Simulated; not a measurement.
# Te4K4Mn, a composed functional: a self-consistent calculation at fixed positions

Program: an electronic-structure code (development build), plane waves with its own PAW datasets. The cell is a crystal's, with a point defect. It was generated, and needn't be a real material.

## Input

Lengths are in Å, energies in eV and positions fractional. Keys for the starting density, mixing and convergence are left out.

```yaml
crystal:
  lattice:
    - [-0.018482, 0.003911, 6.907006]
    - [7.509248, 0.007525, -0.020109]
    - [3.770962, 7.07024, -3.459544]
  atoms:
    - { symbol: Te, position: [0.905083, 0.30558, 0.798403] }
    - { symbol: Te, position: [0.118917, 0.681264, 0.238157] }
    - { symbol: Te, position: [0.596799, 0.094743, 0.205351] }
    - { symbol: Te, position: [0.387747, 0.902204, 0.776545] }
    - { symbol: K, position: [0.128811, 0.188565, 0.264897] }
    - { symbol: K, position: [0.844091, 0.822357, 0.702917] }
    - { symbol: K, position: [0.332379, 0.466843, 0.723191] }
    - { symbol: K, position: [0.632431, 0.520106, 0.28848] }
    - { symbol: Mn, position: [0.233863, 0.015155, 0.978761] }
kpoints:
  mp_grid: { grid: [2, 2, 2], shift: [0, 0, 0] }
magnetization:
  spin_polarized: false
scf:
  occupations: { method: fermi_dirac }
hamiltonian:
  pseudopotentials: { kind: paw }
  xc: { exchange: pbe, correlation: pbe, exx: { coeff: 0.105 } }
basis:
  ecutwfc: 420
```

## Result

The hybrid ran on the mesh above. Its free energy and density were then corrected to a 3×3×3 mesh, by adding the change that a PBE run showed between the two meshes.

- Free energy: -37981.0131 eV per cell, -4220.1126 eV per atom (its zero depends on the PAW datasets)
- Valence electrons: 115
- k-points at the start of the run: 8
- Spin: not polarised

Electrons near each atom are the smooth valence density's integral over a sphere (radii in Å: Te 1.40, K 1.40, Mn 1.40). The spheres may overlap, only waves up to 11 Å⁻¹ are summed, and the values aren't ionic charges.

| Atom | Electrons |
|---|---|
| Te 1 | 14.13 |
| Te 2 | 14.06 |
| Te 3 | 14.08 |
| Te 4 | 14.07 |
| K 5 | 7.83 |
| K 6 | 7.81 |
| K 7 | 7.84 |
| K 8 | 7.81 |
| Mn 9 | 14.07 |

Long-wave Fourier components of the smooth valence density, as its integral over the cell times exp(-iG·r), in electrons:

| h k l | d, Å | Re | Im |
|---|---|---|---|
| 0 0 1 | 7.068 | 19.4 | 1.32 |
| 0 1 1 | 6.637 | 17.6 | -2.88 |
| 0 1 0 | 6.626 | 17.4 | -2.31 |
| 1 0 0 | 6.209 | 1.65 | -16.4 |
| 1 0 -1 | 6.203 | -1.13 | -14.1 |
| 1 -1 -1 | 5.097 | 3.35 | -12.0 |
| 1 1 0 | 5.070 | -0.85 | -12.8 |
| 1 -1 -2 | 4.135 | 21.6 | -11.8 |
| 1 -1 0 | 4.133 | -20.7 | -8.21 |
| 1 1 1 | 4.124 | 23.3 | -15.9 |
| 1 1 -1 | 4.115 | -24.3 | -12.4 |
| 0 1 2 | 3.995 | 14.6 | -4.20 |
| 0 1 -1 | 3.988 | 16.5 | -8.43 |
| 1 0 1 | 3.895 | 2.39 | -9.42 |

This state isn't known to be the ground state.
